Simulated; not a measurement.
# Lu4H8, r2SCAN: a self-consistent calculation at fixed positions

Program: an electronic-structure code (development build), plane waves with its own PAW datasets. The cell is a slab in vacuum. It was generated, and needn't be a real material.

## Input

Lengths are in Å, energies in eV and positions fractional. Keys for the starting density, mixing and convergence are left out.

```yaml
crystal:
  lattice:
    - [3.462316, 0.0, 0.0]
    - [1.751873, -3.097953, 0.0]
    - [0.0, 0.0, 27.4776386]
  atoms:
    - { symbol: Lu, position: [0.139816, 0.159493, 0.33789187] }
    - { symbol: Lu, position: [0.444971, 0.472513, 0.44149605] }
    - { symbol: Lu, position: [0.762449, 0.737688, 0.55334293] }
    - { symbol: Lu, position: [0.104085, 0.010702, 0.66379216] }
    - { symbol: H, position: [0.482409, 0.487569, 0.36209549] }
    - { symbol: H, position: [0.797863, 0.744516, 0.47053741] }
    - { symbol: H, position: [0.106474, 0.084233, 0.58060978] }
    - { symbol: H, position: [0.394828, 0.390866, 0.69065755] }
    - { symbol: H, position: [0.821714, 0.810652, 0.30934245] }
    - { symbol: H, position: [0.149641, 0.122998, 0.42054804] }
    - { symbol: H, position: [0.428152, 0.425237, 0.52650917] }
    - { symbol: H, position: [0.741309, 0.739806, 0.63330221] }
kpoints:
  mp_grid: { grid: [6, 6, 1], shift: [0.5, 0.5, 0.0] }
magnetization:
  spin_polarized: false
scf:
  occupations: { method: fermi_dirac }
  lower_state_search: "off"
hamiltonian:
  pseudopotentials: { kind: paw }
  xc: r2scan
efield:
  axis: 3
  dipole_correction: true
  amplitude: 0.263
basis:
  ecutwfc: 500
```

## Result

- Free energy: -59109.6806 eV per cell, -4925.8067 eV per atom (its zero depends on the PAW datasets)
- Energy extrapolated to zero smearing: -59109.6344 eV per cell
- Valence electrons: 108
- k-points at the start of the run: 18
- Spin: not polarised

Electrons near each atom are the smooth valence density's integral over a sphere (radii in Å: Lu 1.40, H 0.66). The spheres may overlap, only waves up to 11 Å⁻¹ are summed, and the values aren't ionic charges.

| Atom | Electrons |
|---|---|
| Lu 1 | 22.90 |
| Lu 2 | 22.96 |
| Lu 3 | 22.92 |
| Lu 4 | 22.88 |
| H 5 | 0.73 |
| H 6 | 0.71 |
| H 7 | 0.71 |
| H 8 | 0.69 |
| H 9 | 0.69 |
| H 10 | 0.73 |
| H 11 | 0.71 |
| H 12 | 0.71 |

Long-wave Fourier components of the smooth valence density, as its integral over the cell times exp(-iG·r), in electrons:

| h k l | d, Å | Re | Im |
|---|---|---|---|
| 0 0 1 | 27.478 | -78.3 | -0.68 |
| 0 0 2 | 13.739 | 16.1 | 1.47 |
| 0 0 3 | 9.159 | 25.5 | -1.84 |
| 0 0 4 | 6.869 | -20.1 | 1.00 |
| 0 0 5 | 5.495 | -9.74 | 1.07 |
| 0 0 6 | 4.580 | 20.9 | -3.23 |
| 0 0 7 | 3.925 | 5.46 | 4.16 |
| 0 0 8 | 3.435 | -47.7 | -3.81 |
| 0 1 0 | 3.098 | 7.52 | -0.94 |
| 0 1 1 | 3.078 | -13.8 | 6.69 |
| 0 1 -1 | 3.078 | 21.2 | -17.7 |
| 0 0 9 | 3.053 | 68.7 | 3.36 |
| 1 1 0 | 3.031 | 4.90 | -18.4 |
| 0 1 2 | 3.022 | -1.18 | 0.55 |

This state isn't known to be the ground state.
